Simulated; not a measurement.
# YGa4Ti2, revPBE with spin-orbit coupling: a self-consistent calculation at fixed positions

Program: an electronic-structure code (development build), plane waves with its own PAW datasets. The cell is strained, with displaced atoms. It was generated, and needn't be a real material.

## Input

Lengths are in Å, energies in eV and positions fractional. Keys for the starting density, mixing and convergence are left out.

```yaml
crystal:
  lattice:
    - [-3.451143, 3.460414, 2.823874]
    - [3.456649, -3.449259, 2.816961]
    - [3.449244, 3.44736, -2.810222]
  atoms:
    - { symbol: "Y", position: [0.000505, 0.040965, 0.98619] }
    - { symbol: Ga, position: [0.28284, 0.281727, 0.596504] }
    - { symbol: Ga, position: [0.308934, 0.694347, 0.010337] }
    - { symbol: Ga, position: [0.648692, 0.678452, 0.35588] }
    - { symbol: Ga, position: [0.738489, 0.330413, 0.012574] }
    - { symbol: Ti, position: [0.761208, 0.283142, 0.501308], spin: 1, spin_axis: [0.61283, 0.61249, -0.49929] }
    - { symbol: Ti, position: [0.252643, 0.789472, 0.512482], spin: 1, spin_axis: [0.61283, 0.61249, -0.49929] }
kpoints:
  mp_grid: { grid: [4, 4, 4], shift: [0.0, 0.5, 0.5] }
magnetization:
  noncollinear: true
  spin_orbit: true
scf:
  occupations: { method: gaussian, width: 0.0482 }
hamiltonian:
  pseudopotentials: { kind: paw_fr }
  xc: revpbe
basis:
  ecutwfc: 420
```

## Result

- Free energy: -24011.2519 eV per cell, -3430.1788 eV per atom (its zero depends on the PAW datasets)
- Energy extrapolated to zero smearing: -24011.2472 eV per cell
- Valence electrons: 87
- k-points at the start of the run: 64
- Spin: spinor wavefunctions
- Total spin moment of the cell: about (0.1, 0.1, -0.1) μB

Electrons near each atom are the smooth valence density's integral over a sphere (radii in Å: Y 1.40, Ga 1.40, Ti 1.40). The spheres may overlap, only waves up to 11 Å⁻¹ are summed, and the values aren't ionic charges. The spin moments are the program's own, under a smooth weight round each atom that overlaps its neighbours', so an atom can show some of a neighbour's spin and they needn't add up to the total.

| Atom | Electrons | Spin moment (x, y, z), μB |
|---|---|---|
| Y 1 | 8.89 | 0.00, 0.00, 0.00 |
| Ga 2 | 12.04 | 0.00, 0.00, 0.00 |
| Ga 3 | 12.09 | 0.00, 0.00, 0.00 |
| Ga 4 | 12.10 | 0.00, 0.00, 0.00 |
| Ga 5 | 12.10 | 0.00, 0.00, 0.00 |
| Ti 6 | 10.71 | 0.03, 0.03, -0.03 |
| Ti 7 | 10.78 | 0.01, 0.01, -0.01 |

Long-wave Fourier components of the smooth valence density, as its integral over the cell times exp(-iG·r), in electrons:

| h k l | d, Å | Re | Im |
|---|---|---|---|
| 1 -1 0 | 4.885 | -7.05 | 1.70 |
| 0 0 1 | 4.883 | -5.32 | -2.48 |
| 1 0 0 | 4.378 | -5.29 | -1.24 |
| 0 1 0 | 4.373 | -8.11 | -2.17 |
| 1 0 -1 | 4.364 | -5.62 | -0.77 |
| 0 1 -1 | 4.361 | -10.5 | -2.33 |
| 1 -1 1 | 3.454 | -6.31 | 3.52 |
| 1 -1 -1 | 3.453 | -9.30 | 5.62 |
| 1 1 -1 | 2.820 | 25.7 | 2.11 |
| 1 0 1 | 2.714 | 15.9 | 6.83 |
| 2 -1 0 | 2.713 | 8.06 | -4.42 |
| 0 1 1 | 2.713 | 11.2 | 4.64 |
| 2 -1 -1 | 2.709 | 14.9 | -1.58 |
| 1 -2 0 | 2.709 | 14.3 | 2.06 |

This state isn't known to be the ground state.
